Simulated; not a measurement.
# Ba2Mn4Sn4, a composed functional: a self-consistent calculation at fixed positions

Program: an electronic-structure code (development build), plane waves with its own PAW datasets. The cell is a known structure type with other elements put in, then strained and with its atoms displaced. It was generated, and needn't be a real material.

## Input

Lengths are in Å, energies in eV and positions fractional. Keys for the starting density, mixing and convergence are left out.

```yaml
crystal:
  lattice:
    - [4.576967, 0.011409, -0.013152]
    - [0.011409, 4.627987, 0.042636]
    - [-0.030764, 0.099734, 10.784293]
  atoms:
    - { symbol: Ba, position: [0.252254, 0.300754, 0.746386] }
    - { symbol: Ba, position: [0.74246, 0.751366, 0.264443] }
    - { symbol: Mn, position: [0.241751, 0.269139, 0.155313] }
    - { symbol: Mn, position: [0.752176, 0.740482, 0.864473] }
    - { symbol: Mn, position: [0.736602, 0.268938, 0.49679] }
    - { symbol: Mn, position: [0.287748, 0.729504, 0.501391] }
    - { symbol: Sn, position: [0.258287, 0.239455, 0.376166] }
    - { symbol: Sn, position: [0.809803, 0.718752, 0.613182] }
    - { symbol: Sn, position: [0.740145, 0.235573, 0.007693] }
    - { symbol: Sn, position: [0.25583, 0.778392, 0.011171] }
kpoints:
  mp_grid: { grid: [4, 4, 2], shift: [0.5, 0.5, 0.0] }
magnetization:
  spin_polarized: false
scf:
  occupations: { method: fermi_dirac }
  lower_state_search: "off"
hamiltonian:
  pseudopotentials: { kind: paw }
  xc:
    exchange: { pbe: { weight: 1.0, kappa: 0.871, mu: 0.1227 } }
    correlation: lda
basis:
  ecutwfc: 420
```

## Result

- Free energy: -51377.5215 eV per cell, -5137.7522 eV per atom (its zero depends on the PAW datasets)
- Energy extrapolated to zero smearing: -51377.1182 eV per cell
- Valence electrons: 136
- k-points at the start of the run: 16
- Spin: not polarised

Electrons near each atom are the smooth valence density's integral over a sphere (radii in Å: Ba 1.40, Mn 1.40, Sn 1.40). The spheres may overlap, only waves up to 11 Å⁻¹ are summed, and the values aren't ionic charges.

| Atom | Electrons |
|---|---|
| Ba 1 | 7.45 |
| Ba 2 | 7.46 |
| Mn 3 | 14.53 |
| Mn 4 | 14.35 |
| Mn 5 | 14.46 |
| Mn 6 | 14.46 |
| Sn 7 | 12.64 |
| Sn 8 | 12.60 |
| Sn 9 | 12.36 |
| Sn 10 | 12.36 |

Long-wave Fourier components of the smooth valence density, as its integral over the cell times exp(-iG·r), in electrons:

| h k l | d, Å | Re | Im |
|---|---|---|---|
| 0 0 1 | 10.783 | -5.39 | -3.48 |
| 0 0 2 | 5.391 | 31.0 | -0.56 |
| 0 1 0 | 4.627 | -5.83 | 0.05 |
| 1 0 0 | 4.577 | -1.25 | -0.43 |
| 0 1 1 | 4.281 | -17.1 | -2.75 |
| 0 1 -1 | 4.224 | 28.3 | 3.53 |
| 1 0 -1 | 4.222 | 22.8 | -2.11 |
| 1 0 1 | 4.204 | -21.0 | 3.34 |
| 0 0 3 | 3.594 | -12.4 | 1.30 |
| 0 1 2 | 3.544 | -2.17 | 6.38 |
| 1 0 -2 | 3.499 | 2.14 | 8.43 |
| 0 1 -2 | 3.480 | 4.78 | 0.91 |
| 1 0 2 | 3.479 | -10.2 | 0.10 |
| 1 1 0 | 3.262 | -7.92 | 0.72 |

This state isn't known to be the ground state.
